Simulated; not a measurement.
# F6KVCs2, r2SCAN: a self-consistent calculation at fixed positions

Program: an electronic-structure code (development build), plane waves with its own PAW datasets. The cell is strained, with displaced atoms. It was generated, and needn't be a real material.

## Input

Lengths are in Å, energies in eV and positions fractional. Keys for the starting density, mixing and convergence are left out.

```yaml
crystal:
  lattice:
    - [-0.023072, 4.541806, 4.600064]
    - [4.520479, 0.03302, 4.543973]
    - [4.576985, 4.54222, -0.023486]
  atoms:
    - { symbol: F, position: [0.794693, 0.219336, 0.204554] }
    - { symbol: F, position: [0.22108, 0.776591, 0.226997] }
    - { symbol: F, position: [0.192236, 0.780688, 0.806152] }
    - { symbol: F, position: [0.777469, 0.217332, 0.803502] }
    - { symbol: F, position: [0.23263, 0.219277, 0.765378] }
    - { symbol: F, position: [0.791032, 0.784641, 0.198786] }
    - { symbol: K, position: [0.502386, 0.503974, 0.495207] }
    - { symbol: V, position: [0.014884, 0.989735, 0.006659] }
    - { symbol: Cs, position: [0.239638, 0.244036, 0.260469] }
    - { symbol: Cs, position: [0.74461, 0.749599, 0.761694] }
kpoints:
  mp_grid: { grid: [4, 4, 4], shift: [0.5, 0.0, 0.0] }
magnetization:
  spin_polarized: false
scf:
  occupations: { method: fermi_dirac }
  lower_state_search: "off"
hamiltonian:
  pseudopotentials: { kind: paw }
  xc: r2scan
basis:
  ecutwfc: 500
```

## Result

- Free energy: -20703.0851 eV per cell, -2070.3085 eV per atom (its zero depends on the PAW datasets)
- Energy extrapolated to zero smearing: -20702.8996 eV per cell
- Valence electrons: 82
- k-points at the start of the run: 32
- Spin: not polarised

Electrons near each atom are the smooth valence density's integral over a sphere (radii in Å: F 0.96, K 1.40, V 1.40, Cs 1.40). The spheres may overlap, only waves up to 11 Å⁻¹ are summed, and the values aren't ionic charges.

| Atom | Electrons |
|---|---|
| F 1 | 6.74 |
| F 2 | 6.75 |
| F 3 | 6.76 |
| F 4 | 6.73 |
| F 5 | 6.72 |
| F 6 | 6.74 |
| K 7 | 7.88 |
| V 8 | 12.82 |
| Cs 9 | 6.69 |
| Cs 10 | 6.69 |

Long-wave Fourier components of the smooth valence density, as its integral over the cell times exp(-iG·r), in electrons:

| h k l | d, Å | Re | Im |
|---|---|---|---|
| 0 0 1 | 5.292 | 13.7 | -0.77 |
| 1 0 0 | 5.291 | 12.7 | -0.84 |
| 1 1 1 | 5.256 | 11.0 | -0.82 |
| 0 1 0 | 5.205 | 11.4 | 0.82 |
| 1 1 0 | 4.583 | 19.9 | 0.56 |
| 0 1 1 | 4.560 | 20.6 | 1.47 |
| 1 0 1 | 4.525 | 20.1 | 0.62 |
| 1 0 -1 | 3.261 | 12.7 | 2.60 |
| 2 1 1 | 3.232 | 10.8 | 0.59 |
| 1 1 2 | 3.224 | 12.0 | 2.25 |
| 0 1 -1 | 3.208 | 11.2 | 1.71 |
| 1 2 1 | 3.205 | 10.8 | -0.94 |
| 1 -1 0 | 3.200 | 11.3 | -2.06 |
| 2 1 0 | 2.776 | 3.44 | 0.64 |

This state isn't known to be the ground state.
